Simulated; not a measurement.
# CoSiRu2S4, PBEsol: a self-consistent calculation at fixed positions

Program: an electronic-structure code (development build), plane waves with its own PAW datasets. The cell is a known structure type with other elements put in, then strained and with its atoms displaced. It was generated, and needn't be a real material.

## Input

Lengths are in Å, energies in eV and positions fractional. Keys for the starting density, mixing and convergence are left out.

```yaml
crystal:
  lattice:
    - [0.021563, 5.168642, -0.046956]
    - [5.211187, 0.021563, -0.056827]
    - [2.672053, 2.641109, -5.231214]
  atoms:
    - { symbol: Co, position: [0.015889, 0.014404, 0.001836] }
    - { symbol: Si, position: [0.500898, 0.492966, 0.049723] }
    - { symbol: Ru, position: [0.741316, 0.279702, 0.449143] }
    - { symbol: Ru, position: [0.237827, 0.719598, 0.50826] }
    - { symbol: S, position: [0.39926, 0.407237, 0.707817] }
    - { symbol: S, position: [0.714349, 0.198102, 0.185719] }
    - { symbol: S, position: [0.840457, 0.85664, 0.728968] }
    - { symbol: S, position: [0.170167, 0.658676, 0.191158] }
kpoints:
  mp_grid: { grid: [4, 4, 4], shift: [0.0, 0.5, 0.0] }
magnetization:
  spin_polarized: false
scf:
  occupations: { method: fermi_dirac, width: 0.0417 }
  lower_state_search: "off"
hamiltonian:
  pseudopotentials: { kind: paw }
  xc: pbesol
basis:
  ecutwfc: 420
```

## Result

- Free energy: -20884.9661 eV per cell, -2610.6208 eV per atom (its zero depends on the PAW datasets)
- Energy extrapolated to zero smearing: -20884.9475 eV per cell
- Valence electrons: 77
- k-points at the start of the run: 32
- Spin: not polarised

Electrons near each atom are the smooth valence density's integral over a sphere (radii in Å: Co 1.39, Si 1.40, Ru 1.40, S 1.32). The spheres may overlap, only waves up to 11 Å⁻¹ are summed, and the values aren't ionic charges.

| Atom | Electrons |
|---|---|
| Co 1 | 17.01 |
| Si 2 | 4.26 |
| Ru 3 | 15.71 |
| Ru 4 | 15.45 |
| S 5 | 5.93 |
| S 6 | 6.32 |
| S 7 | 5.58 |
| S 8 | 5.88 |

Long-wave Fourier components of the smooth valence density, as its integral over the cell times exp(-iG·r), in electrons:

| h k l | d, Å | Re | Im |
|---|---|---|---|
| 0 0 1 | 5.178 | -6.71 | -3.91 |
| 0 1 1 | 4.695 | 11.5 | -0.94 |
| 1 0 1 | 4.657 | 17.1 | -1.63 |
| 0 1 0 | 4.614 | 5.88 | -0.93 |
| 1 0 0 | 4.591 | 12.7 | 0.03 |
| 1 1 1 | 3.684 | -7.28 | -11.5 |
| 1 -1 0 | 3.655 | -6.77 | -0.45 |
| 1 1 2 | 3.042 | 33.4 | -6.83 |
| 1 -1 -1 | 2.989 | 29.7 | -10.7 |
| 1 -1 1 | 2.982 | 28.2 | 12.6 |
| 1 1 0 | 2.963 | 35.2 | 7.18 |
| 0 1 2 | 2.907 | 15.1 | 0.35 |
| 1 0 2 | 2.894 | 5.18 | -3.77 |
| 0 1 -1 | 2.849 | 19.2 | -2.25 |

This state isn't known to be the ground state.
